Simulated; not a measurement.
# Sr2Yb4Ni4, a composed functional: a self-consistent calculation at fixed positions

Program: an electronic-structure code (development build), plane waves with its own PAW datasets. The cell is a known structure type with other elements put in, at an estimated volume. It was generated, and needn't be a real material.

## Input

Lengths are in Å, energies in eV and positions fractional. Keys for the starting density, mixing and convergence are left out.

```yaml
crystal:
  lattice:
    - [0.0, 5.25807143, 3.36988506]
    - [0.0, -5.25807143, 3.36988506]
    - [5.99556566, 0.0, -3.36988506]
  atoms:
    - { symbol: Sr, position: [0.0, 0.0, 0.0] }
    - { symbol: Sr, position: [0.75, 0.25, 0.5] }
    - { symbol: Yb, position: [0.323, 0.677, 0.0] }
    - { symbol: Yb, position: [0.677, 0.323, 0.0] }
    - { symbol: Yb, position: [0.427, 0.573, 0.5] }
    - { symbol: Yb, position: [0.073, 0.927, 0.5] }
    - { symbol: Ni, position: [0.3698, 0.3698, 0.7396] }
    - { symbol: Ni, position: [0.6302, 0.6302, 0.2604] }
    - { symbol: Ni, position: [0.3802, 0.8802, 0.7604] }
    - { symbol: Ni, position: [0.1198, 0.6198, 0.2396] }
kpoints:
  mp_grid: { grid: [4, 4, 3], shift: [0.0, 0.0, 0.5] }
magnetization:
  spin_polarized: false
scf:
  occupations: { method: fermi_dirac }
  lower_state_search: "off"
hamiltonian:
  pseudopotentials: { kind: paw }
  xc: { exchange: { slater: 0.78, rpbe: 0.22 }, correlation: vwn5 }
basis:
  ecutwfc: 420
```

## Result

- Free energy: -84670.8065 eV per cell, -8467.0807 eV per atom (its zero depends on the PAW datasets)
- Energy extrapolated to zero smearing: -84670.5384 eV per cell
- Valence electrons: 188
- k-points at the start of the run: 17
- Spin: not polarised

Electrons near each atom are the smooth valence density's integral over a sphere (radii in Å: Sr 1.40, Yb 1.40, Ni 1.38). The spheres may overlap, only waves up to 11 Å⁻¹ are summed, and the values aren't ionic charges.

| Atom | Electrons |
|---|---|
| Sr 1 | 8.09 |
| Sr 2 | 8.09 |
| Yb 3 | 22.57 |
| Yb 4 | 22.57 |
| Yb 5 | 22.57 |
| Yb 6 | 22.57 |
| Ni 7 | 18.06 |
| Ni 8 | 18.06 |
| Ni 9 | 18.06 |
| Ni 10 | 18.06 |

Long-wave Fourier components of the smooth valence density, as its integral over the cell times exp(-iG·r), in electrons:

| h k l | d, Å | Re | Im |
|---|---|---|---|
| 0 1 0 | 5.129 | -33.3 | 33.3 |
| 0 1 -1 | 5.129 | -33.3 | -33.3 |
| 1 0 0 | 5.129 | -33.3 | -33.3 |
| 1 0 -1 | 5.129 | -33.3 | 33.3 |
| 1 -1 1 | 3.953 | -37.7 | 0.00 |
| 1 -1 -1 | 3.953 | -37.7 | 0.00 |
| 0 1 1 | 3.268 | 11.9 | 11.9 |
| 0 1 -2 | 3.268 | 11.9 | -11.9 |
| 1 0 1 | 3.268 | 11.9 | -11.9 |
| 1 0 -2 | 3.268 | 11.9 | 11.9 |
| 1 -2 0 | 3.010 | 18.2 | -18.2 |
| 1 -2 1 | 3.010 | 18.2 | 18.2 |
| 2 -1 0 | 3.010 | 18.2 | -18.2 |
| 2 -1 -1 | 3.010 | 18.2 | 18.2 |

This state isn't known to be the ground state.
